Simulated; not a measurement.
# Cu2O6C2H4, r2SCAN: a self-consistent calculation at fixed positions

Program: an electronic-structure code (development build), plane waves with its own PAW datasets. The cell comes from a database entry, at a slightly scaled volume.

## Input

Lengths are in Å, energies in eV and positions fractional. Keys for the starting density, mixing and convergence are left out.

```yaml
crystal:
  lattice:
    - [3.292175, 0.0, 0.0]
    - [0.0, 6.002099, 0.0]
    - [-1.498225, 0.0, 7.168459]
  atoms:
    - { symbol: Cu, position: [0.5, 0.5, 0.5] }
    - { symbol: Cu, position: [0.5, 0.0, 0.5] }
    - { symbol: O, position: [0.106, 0.75, 0.4409] }
    - { symbol: O, position: [0.894, 0.25, 0.5591] }
    - { symbol: O, position: [0.4246, 0.4397, 0.2293] }
    - { symbol: O, position: [0.5754, 0.9397, 0.7707] }
    - { symbol: O, position: [0.5754, 0.5603, 0.7707] }
    - { symbol: O, position: [0.4246, 0.0603, 0.2293] }
    - { symbol: C, position: [0.4161, 0.25, 0.1517] }
    - { symbol: C, position: [0.5839, 0.75, 0.8483] }
    - { symbol: H, position: [0.399762, 0.25, 0.002705] }
    - { symbol: H, position: [0.600238, 0.75, 0.997295] }
    - { symbol: H, position: [0.048, 0.75, 0.317] }
    - { symbol: H, position: [0.952, 0.25, 0.683] }
kpoints:
  mp_grid: { grid: [6, 3, 3], shift: [0.0, 0.0, 0.5] }
magnetization:
  spin_polarized: false
scf:
  occupations: { method: fermi_dirac }
  lower_state_search: "off"
hamiltonian:
  pseudopotentials: { kind: paw }
  xc: r2scan
basis:
  ecutwfc: 500
```

## Result

- Free energy: -17236.8162 eV per cell, -1231.2012 eV per atom (its zero depends on the PAW datasets)
- Energy extrapolated to zero smearing: -17236.6956 eV per cell
- Valence electrons: 86
- k-points at the start of the run: 20
- Spin: not polarised

Electrons near each atom are the smooth valence density's integral over a sphere (radii in Å: Cu 1.40, O 0.95, C 1.06, H 0.66). The spheres may overlap, only waves up to 11 Å⁻¹ are summed, and the values aren't ionic charges.

| Atom | Electrons |
|---|---|
| Cu 1 | 18.82 |
| Cu 2 | 18.82 |
| O 3 | 5.93 |
| O 4 | 5.93 |
| O 5 | 5.96 |
| O 6 | 5.96 |
| O 7 | 5.96 |
| O 8 | 5.96 |
| C 9 | 5.48 |
| C 10 | 5.48 |
| H 11 | 0.89 |
| H 12 | 0.89 |
| H 13 | 1.29 |
| H 14 | 1.29 |

Long-wave Fourier components of the smooth valence density, as its integral over the cell times exp(-iG·r), in electrons:

| h k l | d, Å | Re | Im |
|---|---|---|---|
| 0 0 1 | 7.168 | -38.4 | 0.00 |
| 0 1 1 | 4.602 | -7.40 | 0.00 |
| 0 1 -1 | 4.602 | 7.40 | 0.00 |
| 0 0 2 | 3.584 | 18.6 | 0.00 |
| 1 0 0 | 3.223 | -42.9 | 0.00 |
| 1 0 -1 | 3.194 | 29.4 | 0.00 |
| 0 1 2 | 3.077 | -12.8 | 0.00 |
| 0 1 -2 | 3.077 | 12.8 | 0.00 |
| 0 2 0 | 3.001 | 26.6 | 0.00 |
| 1 1 -1 | 2.819 | -18.9 | 0.00 |
| 1 -1 -1 | 2.819 | 18.9 | 0.00 |
| 0 2 1 | 2.768 | -21.3 | 0.00 |
| 0 2 -1 | 2.768 | -21.3 | 0.00 |
| 1 0 1 | 2.737 | 4.87 | 0.00 |

This state isn't known to be the ground state.
